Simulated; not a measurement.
# Fe2Cr4S8Hg, PBEsol +U: a self-consistent calculation at fixed positions

Program: an electronic-structure code (development build), plane waves with its own PAW datasets. The cell is a crystal's, with a point defect. It was generated, and needn't be a real material.

## Input

Lengths are in Å, energies in eV and positions fractional. Keys for the starting density, mixing and convergence are left out.

```yaml
crystal:
  lattice:
    - [-0.004213, 5.069399, 5.067541]
    - [5.067711, 0.001505, 5.061824]
    - [5.073387, 5.069357, -0.004171]
  symmetry: { detect: false, time_reversal: true }
  atoms:
    - { symbol: Fe, position: [0.005915, 0.002216, 0.016568], spin: -4.0 }
    - { symbol: Fe, position: [0.23558, 0.243848, 0.262802], spin: -4.0 }
    - { symbol: Cr, position: [0.634425, 0.619345, 0.589409], spin: -3.0 }
    - { symbol: Cr, position: [0.14177, 0.623092, 0.622572], spin: -3.0 }
    - { symbol: Cr, position: [0.674331, 0.596082, 0.116128], spin: 3.0 }
    - { symbol: Cr, position: [0.670136, 0.103214, 0.610787], spin: -3.0 }
    - { symbol: S, position: [0.424954, 0.366131, 0.378397] }
    - { symbol: S, position: [0.390991, 0.912358, 0.866361] }
    - { symbol: S, position: [0.341445, 0.363353, 0.886188] }
    - { symbol: S, position: [0.85073, 0.399872, 0.879545] }
    - { symbol: S, position: [0.874257, 0.334515, 0.382411] }
    - { symbol: S, position: [0.871477, 0.889805, 0.848736] }
    - { symbol: S, position: [0.370789, 0.881848, 0.381006] }
    - { symbol: S, position: [0.833469, 0.888319, 0.418305] }
    - { symbol: Hg, position: [0.111554, 0.598492, 0.256382] }
kpoints:
  mp_grid: { grid: [3, 3, 3], shift: [0.5, 0.5, 0.0] }
magnetization:
  spin_polarized: true
scf:
  occupations: { method: fermi_dirac, width: 0.0142 }
  lower_state_search: standard
hamiltonian:
  pseudopotentials: { kind: paw }
  xc: pbesol
  hubbard:
    projectors: all-electron-ortho-atomic
    sites:
      - { species: Cr, l: d, u: 2.37, j: 0.6 }
      - { species: Fe, l: d, u: 3.71, j: 0.54 }
basis:
  ecutwfc: 420
```

## Result

- Free energy: -43036.9932 eV per cell, -2869.1329 eV per atom (its zero depends on the PAW datasets)
- Energy extrapolated to zero smearing: -43036.9924 eV per cell
- Valence electrons: 156
- k-points at the start of the run: 14
- Spin: collinear
- Total spin moment of the cell: about -6.0 μB

Electrons near each atom are the smooth valence density's integral over a sphere (radii in Å: Fe 1.40, Cr 1.40, S 1.32, Hg 1.40). The spheres may overlap, only waves up to 11 Å⁻¹ are summed, and the values aren't ionic charges. The spin moments are the program's own, from other spheres that don't overlap.

| Atom | Electrons | Spin moment, μB |
|---|---|---|
| Fe 1 | 15.64 | 2.92 |
| Fe 2 | 16.41 | 2.47 |
| Cr 3 | 13.07 | -3.09 |
| Cr 4 | 13.18 | -2.79 |
| Cr 5 | 13.29 | -2.65 |
| Cr 6 | 13.90 | -2.34 |
| S 7 | 5.54 | 0.05 |
| S 8 | 5.32 | 0.14 |
| S 9 | 5.37 | 0.12 |
| S 10 | 5.45 | 0.11 |
| S 11 | 5.69 | 0.07 |
| S 12 | 5.44 | 0.08 |
| S 13 | 5.47 | 0.10 |
| S 14 | 5.72 | 0.05 |
| Hg 15 | 19.13 | -0.01 |

Long-wave Fourier components of the smooth valence density, as its integral over the cell times exp(-iG·r), in electrons:

| h k l | d, Å | Re | Im |
|---|---|---|---|
| 1 0 0 | 5.857 | 14.9 | -2.63 |
| 0 0 1 | 5.857 | -8.57 | -16.5 |
| 1 1 1 | 5.851 | 5.37 | -1.91 |
| 0 1 0 | 5.849 | -14.9 | 9.76 |
| 0 1 1 | 5.073 | 4.52 | 12.1 |
| 1 0 1 | 5.069 | -7.35 | -14.8 |
| 1 1 0 | 5.067 | -4.04 | 13.5 |
| 1 0 -1 | 3.588 | 33.4 | 9.45 |
| 1 1 2 | 3.586 | 28.2 | -21.8 |
| 1 -1 0 | 3.585 | 10.1 | 1.01 |
| 2 1 1 | 3.584 | 36.5 | -9.89 |
| 0 1 -1 | 3.583 | 16.5 | -14.2 |
| 1 2 1 | 3.581 | 10.9 | 3.78 |
| 0 1 2 | 3.060 | 33.0 | 17.2 |

This state isn't known to be the ground state.
